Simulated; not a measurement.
# Al4N4, PBE: a self-consistent calculation at fixed positions

Program: an electronic-structure code (development build), plane waves with its own PAW datasets. The cell is strained, with displaced atoms. It was generated, and needn't be a real material.

## Input

Lengths are in Å, energies in eV and positions fractional. Keys for the starting density, mixing and convergence are left out.

```yaml
crystal:
  lattice:
    - [-1.986432, 3.969002, 1.977427]
    - [1.971151, -1.990597, 3.951764]
    - [1.968077, 1.977764, -0.00488]
  atoms:
    - { symbol: Al, position: [0.974242, 0.973119, 0.995648] }
    - { symbol: Al, position: [0.031295, 0.502381, 0.493107] }
    - { symbol: Al, position: [0.513741, 0.752069, 0.718046] }
    - { symbol: Al, position: [0.518134, 0.214897, 0.316732] }
    - { symbol: "N", position: [0.263716, 0.387077, 0.815904] }
    - { symbol: "N", position: [0.28747, 0.86621, 0.302916] }
    - { symbol: "N", position: [0.760987, 0.13084, 0.57836] }
    - { symbol: "N", position: [0.766186, 0.597243, 0.122234] }
kpoints:
  mp_grid: { grid: [4, 4, 7], shift: [0.5, 0.5, 0.5] }
magnetization:
  spin_polarized: false
scf:
  occupations: { method: fermi_dirac }
  lower_state_search: "off"
hamiltonian:
  pseudopotentials: { kind: paw }
  xc: pbe
basis:
  ecutwfc: 420
```

## Result

- Free energy: -3693.0447 eV per cell, -461.6306 eV per atom (its zero depends on the PAW datasets)
- Energy extrapolated to zero smearing: -3693.0447 eV per cell
- Valence electrons: 32
- k-points at the start of the run: 56
- Spin: not polarised

Electrons near each atom are the smooth valence density's integral over a sphere (radii in Å: Al 1.40, N 1.02). The spheres may overlap, only waves up to 11 Å⁻¹ are summed, and the values aren't ionic charges.

| Atom | Electrons |
|---|---|
| Al 1 | 3.52 |
| Al 2 | 4.07 |
| Al 3 | 4.05 |
| Al 4 | 4.40 |
| N 5 | 5.30 |
| N 6 | 5.34 |
| N 7 | 5.42 |
| N 8 | 5.28 |

Long-wave Fourier components of the smooth valence density, as its integral over the cell times exp(-iG·r), in electrons:

| h k l | d, Å | Re | Im |
|---|---|---|---|
| 0 1 0 | 4.768 | -0.76 | 0.01 |
| 1 0 0 | 4.578 | -0.72 | 0.28 |
| 1 -1 0 | 3.637 | -1.69 | 0.60 |
| 1 1 0 | 3.045 | 0.17 | -0.14 |
| 1 0 1 | 2.670 | 1.12 | -0.43 |
| 0 0 1 | 2.667 | -0.55 | -0.80 |
| 1 -1 1 | 2.388 | -1.43 | 0.02 |
| 0 2 0 | 2.384 | 0.89 | 0.09 |
| 0 1 1 | 2.375 | 0.95 | 0.38 |
| 2 0 0 | 2.289 | -10.2 | 2.63 |
| 1 -2 0 | 2.286 | -10.2 | 1.84 |
| 0 1 -1 | 2.283 | -9.96 | 2.84 |
| 1 1 1 | 2.276 | -10.3 | -2.11 |
| 2 -1 0 | 2.221 | 1.39 | -0.08 |

This state isn't known to be the ground state.
